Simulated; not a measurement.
# Cl4Tl4, a composed functional: a self-consistent calculation at fixed positions

Program: an electronic-structure code (development build), plane waves with its own PAW datasets. The cell is a crystal's, with a point defect. It was generated, and needn't be a real material.

## Input

Lengths are in Å, energies in eV and positions fractional. Keys for the starting density, mixing and convergence are left out.

```yaml
crystal:
  lattice:
    - [3.786066, -0.074729, -3.82184]
    - [-0.219281, 7.817513, -0.069823]
    - [3.802007, -0.144552, 3.837781]
  atoms:
    - { symbol: Cl, position: [0.026257, 0.018948, 0.998041] }
    - { symbol: Tl, position: [0.997164, 0.509682, 0.024552] }
    - { symbol: Tl, position: [0.537358, 0.02132, 0.484237] }
    - { symbol: Tl, position: [0.474405, 0.479524, 0.451427] }
    - { symbol: Cl, position: [0.975743, 0.241259, 0.538747] }
    - { symbol: Tl, position: [0.99124, 0.755378, 0.502232] }
    - { symbol: Cl, position: [0.463472, 0.260351, 0.069785] }
    - { symbol: Cl, position: [0.515827, 0.745863, 0.963389] }
kpoints:
  mp_grid: { grid: [4, 3, 4], shift: [0.0, 0.0, 0.5] }
magnetization:
  spin_polarized: false
scf:
  occupations: { method: fermi_dirac }
  lower_state_search: "off"
hamiltonian:
  pseudopotentials: { kind: paw }
  xc: { exchange: { rpbe: 0.52, slater: 0.48 }, correlation: lda }
basis:
  ecutwfc: 420
```

## Result

- Free energy: -49736.4932 eV per cell, -6217.0616 eV per atom (its zero depends on the PAW datasets)
- Energy extrapolated to zero smearing: -49736.4911 eV per cell
- Valence electrons: 80
- k-points at the start of the run: 24
- Spin: not polarised

Electrons near each atom are the smooth valence density's integral over a sphere (radii in Å: Cl 1.28, Tl 1.40). The spheres may overlap, only waves up to 11 Å⁻¹ are summed, and the values aren't ionic charges.

| Atom | Electrons |
|---|---|
| Cl 1 | 6.13 |
| Tl 2 | 11.14 |
| Tl 3 | 11.13 |
| Tl 4 | 11.21 |
| Cl 5 | 6.15 |
| Tl 6 | 11.14 |
| Cl 7 | 6.20 |
| Cl 8 | 6.15 |

Long-wave Fourier components of the smooth valence density, as its integral over the cell times exp(-iG·r), in electrons:

| h k l | d, Å | Re | Im |
|---|---|---|---|
| 0 1 0 | 7.807 | -4.93 | 2.08 |
| 0 0 1 | 5.396 | -8.97 | -5.23 |
| 1 0 0 | 5.378 | 0.44 | 0.70 |
| 0 1 -1 | 4.553 | -2.71 | -5.21 |
| 1 -1 0 | 4.487 | -1.56 | -3.61 |
| 1 1 0 | 4.372 | -4.34 | 9.02 |
| 0 1 1 | 4.333 | -7.95 | 1.96 |
| 0 2 0 | 3.904 | 7.23 | -1.84 |
| 1 0 -1 | 3.829 | 8.68 | -7.06 |
| 1 0 1 | 3.789 | 6.80 | 1.20 |
| 1 -1 1 | 3.488 | -5.46 | 1.51 |
| 1 1 -1 | 3.463 | -9.82 | -10.1 |
| 1 -1 -1 | 3.414 | 1.67 | 3.05 |
| 1 1 1 | 3.335 | -0.46 | -9.46 |

This state isn't known to be the ground state.
